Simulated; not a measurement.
# GdSi2Pd2, PBE: a self-consistent calculation at fixed positions

Program: an electronic-structure code (development build), plane waves with its own PAW datasets. The cell is a known structure type with other elements put in, then strained and with its atoms displaced. It was generated, and needn't be a real material.

## Input

Lengths are in Å, energies in eV and positions fractional. Keys for the starting density, mixing and convergence are left out.

```yaml
crystal:
  lattice:
    - [0.178635, 4.046324, -0.027046]
    - [3.944463, 0.178635, -0.163092]
    - [2.256904, 2.144876, -5.043024]
  atoms:
    - { symbol: Gd, position: [0.972203, 0.951918, 0.051057] }
    - { symbol: Si, position: [0.342566, 0.402992, 0.258515] }
    - { symbol: Si, position: [0.57489, 0.611355, 0.783828] }
    - { symbol: Pd, position: [0.822442, 0.218664, 0.498027] }
    - { symbol: Pd, position: [0.253455, 0.743507, 0.511475] }
kpoints:
  mp_grid: { grid: [5, 5, 4], shift: [0.5, 0.5, 0.5] }
magnetization:
  spin_polarized: false
scf:
  occupations: { method: fermi_dirac }
  lower_state_search: "off"
hamiltonian:
  pseudopotentials: { kind: paw }
  xc: pbe
basis:
  ecutwfc: 420
```

## Result

- Free energy: -24544.6527 eV per cell, -4908.9305 eV per atom (its zero depends on the PAW datasets)
- Energy extrapolated to zero smearing: -24544.2408 eV per cell
- Valence electrons: 62
- k-points at the start of the run: 50
- Spin: not polarised

Electrons near each atom are the smooth valence density's integral over a sphere (radii in Å: Gd 1.40, Si 1.40, Pd 1.40). The spheres may overlap, only waves up to 11 Å⁻¹ are summed, and the values aren't ionic charges.

| Atom | Electrons |
|---|---|
| Gd 1 | 16.01 |
| Si 2 | 4.56 |
| Si 3 | 3.85 |
| Pd 4 | 17.97 |
| Pd 5 | 17.84 |

Long-wave Fourier components of the smooth valence density, as the integral over the cell of the density times exp(-iG·r), in electrons:

| h k l | d, Å | Re | Im |
|---|---|---|---|
| 0 0 1 | 4.936 | -16.2 | -3.71 |
| 0 1 1 | 3.750 | 6.82 | -0.05 |
| 1 0 1 | 3.744 | 5.16 | -0.92 |
| 1 0 0 | 3.724 | 15.3 | 0.06 |
| 0 1 0 | 3.550 | 10.9 | 3.96 |
| 1 1 1 | 2.946 | -10.3 | 5.23 |
| 1 -1 0 | 2.696 | -8.20 | 6.45 |
| 0 1 2 | 2.627 | 13.0 | -3.19 |
| 1 1 2 | 2.606 | 29.2 | -5.21 |
| 1 0 2 | 2.559 | 11.3 | -4.82 |
| 1 0 -1 | 2.540 | 3.49 | 5.62 |
| 0 0 2 | 2.468 | 25.2 | -6.03 |
| 1 1 0 | 2.459 | 26.8 | 1.69 |
| 0 1 -1 | 2.427 | 6.69 | 4.91 |

This state isn't known to be the ground state. Spin polarisation was switched off, and a magnetic state may lie much lower.
